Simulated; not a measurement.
# Cu2S, r2SCAN: a self-consistent calculation at fixed positions

Program: an electronic-structure code (development build), plane waves with its own PAW datasets. The cell is a known structure type with other elements put in, then strained and with its atoms displaced. It was generated, and needn't be a real material.

## Input

Lengths are in Å, energies in eV and positions fractional. Keys for the starting density, mixing and convergence are left out.

```yaml
crystal:
  lattice:
    - [-0.007653, 2.892144, 2.852525]
    - [2.87688, -0.008715, 2.853587]
    - [2.883527, 2.899853, -0.015362]
  atoms:
    - { symbol: Cu, position: [0.275465, 0.224593, 0.259127] }
    - { symbol: Cu, position: [0.800597, 0.808646, 0.633332] }
    - { symbol: S, position: [0.041652, 0.889912, 0.994572] }
kpoints:
  mp_grid: { grid: [5, 5, 5], shift: [0.5, 0.5, 0.0] }
magnetization:
  spin_polarized: false
scf:
  occupations: { method: fermi_dirac, width: 0.0463 }
  lower_state_search: "off"
hamiltonian:
  pseudopotentials: { kind: paw }
  xc: r2scan
basis:
  ecutwfc: 500
```

## Result

- Free energy: -14168.5330 eV per cell, -4722.8443 eV per atom (its zero depends on the PAW datasets)
- Energy extrapolated to zero smearing: -14168.5330 eV per cell
- Valence electrons: 44
- k-points at the start of the run: 63
- Spin: not polarised

Electrons near each atom are the smooth valence density's integral over a sphere (radii in Å: Cu 1.40, S 1.32). The spheres may overlap, only waves up to 11 Å⁻¹ are summed, and the values aren't ionic charges.

| Atom | Electrons |
|---|---|
| Cu 1 | 18.55 |
| Cu 2 | 18.62 |
| S 3 | 5.55 |

Long-wave Fourier components of the smooth valence density, as the integral over the cell of the density times exp(-iG·r), in electrons:

| h k l | d, Å | Re | Im |
|---|---|---|---|
| 0 0 1 | 3.339 | -8.03 | -3.82 |
| 0 1 0 | 3.329 | 10.2 | 1.09 |
| 1 0 0 | 3.327 | 5.31 | -1.37 |
| 1 1 1 | 3.315 | 4.30 | 1.36 |
| 1 0 1 | 2.900 | -24.8 | -3.28 |
| 0 1 1 | 2.884 | -25.8 | -4.92 |
| 1 1 0 | 2.861 | -23.1 | 10.1 |
| 1 -1 0 | 2.045 | 23.2 | -3.74 |
| 1 1 2 | 2.045 | 20.6 | 7.26 |
| 0 1 -1 | 2.042 | 17.3 | -7.40 |
| 1 0 -1 | 2.036 | 18.1 | -11.5 |
| 2 1 1 | 2.031 | 23.3 | -5.47 |
| 1 2 1 | 2.026 | 22.8 | -1.79 |
| 1 0 2 | 1.749 | 12.4 | 5.60 |

This state isn't known to be the ground state.
